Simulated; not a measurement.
# Rh3Mo3As5Y2O8, a composed functional: a self-consistent calculation at fixed positions

Program: an electronic-structure code (development build), plane waves with its own PAW datasets. The cell is a stack of two films. It was generated, and needn't be a real material.

## Input

Lengths are in Å, energies in eV and positions fractional. Keys for the starting density, mixing and convergence are left out.

```yaml
crystal:
  lattice:
    - [6.789499, -0.016128, -0.044804]
    - [-2.642611, -5.529835, -0.069308]
    - [-0.058118, 0.134734, 8.952876]
  atoms:
    - { symbol: Rh, position: [0.803993, 0.723415, 0.247043] }
    - { symbol: Rh, position: [0.629919, 0.24652, 0.139615] }
    - { symbol: Rh, position: [0.997008, 0.425218, 0.371087] }
    - { symbol: Mo, position: [0.974246, 0.156016, 0.038766] }
    - { symbol: Mo, position: [0.256673, 0.902121, 0.217446] }
    - { symbol: Mo, position: [0.378384, 0.448985, 0.285634] }
    - { symbol: As, position: [0.959369, 0.551719, 0.038446] }
    - { symbol: As, position: [0.570912, 0.847891, 0.114299] }
    - { symbol: As, position: [0.029095, 0.07234, 0.395591] }
    - { symbol: "Y", position: [0.986009, 0.313291, 0.759146] }
    - { symbol: "Y", position: [0.479682, 0.297381, 0.531851] }
    - { symbol: As, position: [0.480362, 0.809225, 0.765756] }
    - { symbol: As, position: [0.97679, 0.803153, 0.529748] }
    - { symbol: O, position: [0.198842, 0.680019, 0.85366] }
    - { symbol: O, position: [0.199801, 0.206305, 0.905189] }
    - { symbol: O, position: [0.361456, 0.528784, 0.687102] }
    - { symbol: O, position: [0.864393, 0.5227, 0.619027] }
    - { symbol: O, position: [0.767351, 0.412276, 0.929109] }
    - { symbol: O, position: [0.587333, 0.08927, 0.691168] }
    - { symbol: O, position: [0.076313, 0.08334, 0.609572] }
    - { symbol: O, position: [0.765301, 0.930849, 0.851088] }
kpoints:
  mp_grid: { grid: [3, 3, 2], shift: [0.5, 0.0, 0.5] }
magnetization:
  spin_polarized: false
scf:
  occupations: { method: cold, width: 0.0539 }
  lower_state_search: "off"
hamiltonian:
  pseudopotentials: { kind: paw }
  xc: { exchange: r2scan, correlation: pbe }
total_charge: -2
basis:
  ecutwfc: 500
```

## Result

- Free energy: -70696.6570 eV per cell, -3366.5075 eV per atom (its zero depends on the PAW datasets)
- Energy extrapolated to zero smearing: -70696.6591 eV per cell
- Valence electrons: 240
- k-points at the start of the run: 9
- Spin: not polarised

Electrons near each atom are the smooth valence density's integral over a sphere (radii in Å: Rh 1.40, Mo 1.40, As 1.40, Y 1.40, O 0.95). The spheres may overlap, only waves up to 11 Å⁻¹ are summed, and the values aren't ionic charges.

| Atom | Electrons |
|---|---|
| Rh 1 | 16.63 |
| Rh 2 | 16.56 |
| Rh 3 | 16.36 |
| Mo 4 | 12.92 |
| Mo 5 | 12.56 |
| Mo 6 | 12.64 |
| As 7 | 15.81 |
| As 8 | 14.60 |
| As 9 | 15.36 |
| Y 10 | 9.25 |
| Y 11 | 8.99 |
| As 12 | 15.70 |
| As 13 | 15.91 |
| O 14 | 5.72 |
| O 15 | 5.69 |
| O 16 | 5.85 |
| O 17 | 5.81 |
| O 18 | 6.03 |
| O 19 | 5.84 |
| O 20 | 5.97 |
| O 21 | 5.73 |

Long-wave Fourier components of the smooth valence density, as its integral over the cell times exp(-iG·r), in electrons:

| h k l | d, Å | Re | Im |
|---|---|---|---|
| 0 0 1 | 8.949 | 7.49 | -28.0 |
| 1 0 0 | 6.131 | 31.4 | 14.5 |
| 0 1 0 | 5.534 | -2.36 | -0.72 |
| 1 -1 0 | 5.428 | -5.05 | 6.20 |
| 1 0 -1 | 5.118 | -23.5 | 23.8 |
| 1 0 1 | 5.000 | -7.96 | 8.58 |
| 0 1 -1 | 4.773 | 1.70 | -2.58 |
| 1 -1 1 | 4.657 | -49.0 | 4.30 |
| 0 1 1 | 4.644 | 1.36 | 4.55 |
| 1 -1 -1 | 4.625 | -8.34 | 28.1 |
| 0 0 2 | 4.474 | -16.3 | -13.0 |
| 1 0 -2 | 3.658 | 19.2 | -19.9 |
| 1 0 2 | 3.572 | 55.4 | 34.9 |
| 0 1 -2 | 3.533 | -6.60 | -8.80 |

This state isn't known to be the ground state.
